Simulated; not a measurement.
# Si2Gd, r2SCANh: a self-consistent calculation at fixed positions

Program: an electronic-structure code (development build), plane waves with its own PAW datasets. The cell is a known structure type with other elements put in, at an estimated volume. It was generated, and needn't be a real material.

## Input

Lengths are in Å, energies in eV and positions fractional. Keys for the starting density, mixing and convergence are left out.

```yaml
crystal:
  lattice:
    - [0.0, 3.52686665, 0.0]
    - [3.52686665, 0.0, 0.0]
    - [1.76343282, 1.76343282, -4.29631727]
  atoms:
    - { symbol: Si, position: [0.3347, 0.3347, 0.3306] }
    - { symbol: Si, position: [0.6653, 0.6653, 0.6694] }
    - { symbol: Gd, position: [0.0, 0.0, 0.0], spin: 7.0 }
kpoints:
  mp_grid: { grid: [3, 3, 3], shift: [0, 0, 0] }
magnetization:
  spin_polarized: true
scf:
  occupations: { method: fermi_dirac }
hamiltonian:
  pseudopotentials: { kind: paw }
  xc: r2scanh
basis:
  ecutwfc: 500
```

## Result

The hybrid ran on the mesh above. Its free energy and density were then corrected to a 6×6×4 mesh, by adding the change that an r2SCAN run showed between the two meshes.

- Free energy: -10622.7828 eV per cell, -3540.9276 eV per atom (its zero depends on the PAW datasets)
- Valence electrons: 26
- k-points at the start of the run: 6
- Spin: collinear
- Total spin moment of the cell: about 8.7 μB

Electrons near each atom are the smooth valence density's integral over a sphere (radii in Å: Si 1.40, Gd 1.40). The spheres may overlap, only waves up to 11 Å⁻¹ are summed, and the values aren't ionic charges. The spin moments are the program's own, from other spheres that don't overlap.

| Atom | Electrons | Spin moment, μB |
|---|---|---|
| Si 1 | 3.31 | 0.25 |
| Si 2 | 3.31 | 0.25 |
| Gd 3 | 16.06 | 7.47 |

Long-wave Fourier components of the smooth valence density, as its integral over the cell times exp(-iG·r), in electrons:

| h k l | d, Å | Re | Im |
|---|---|---|---|
| 0 0 1 | 4.296 | 11.3 | 0.00 |
| 0 1 0 | 3.263 | 9.83 | 0.00 |
| 0 1 1 | 3.263 | 9.83 | 0.00 |
| 1 0 0 | 3.263 | 9.83 | 0.00 |
| 1 0 1 | 3.263 | 9.83 | 0.00 |
| 1 1 1 | 2.494 | 9.61 | 0.00 |
| 1 -1 0 | 2.494 | 9.61 | 0.00 |
| 0 1 2 | 2.223 | 7.89 | 0.00 |
| 0 1 -1 | 2.223 | 7.89 | 0.00 |
| 1 0 2 | 2.223 | 7.89 | 0.00 |
| 1 0 -1 | 2.223 | 7.89 | 0.00 |
| 1 1 0 | 2.157 | 7.14 | 0.00 |
| 1 1 2 | 2.157 | 7.14 | 0.00 |
| 1 -1 1 | 2.157 | 7.14 | 0.00 |

This state isn't known to be the ground state.
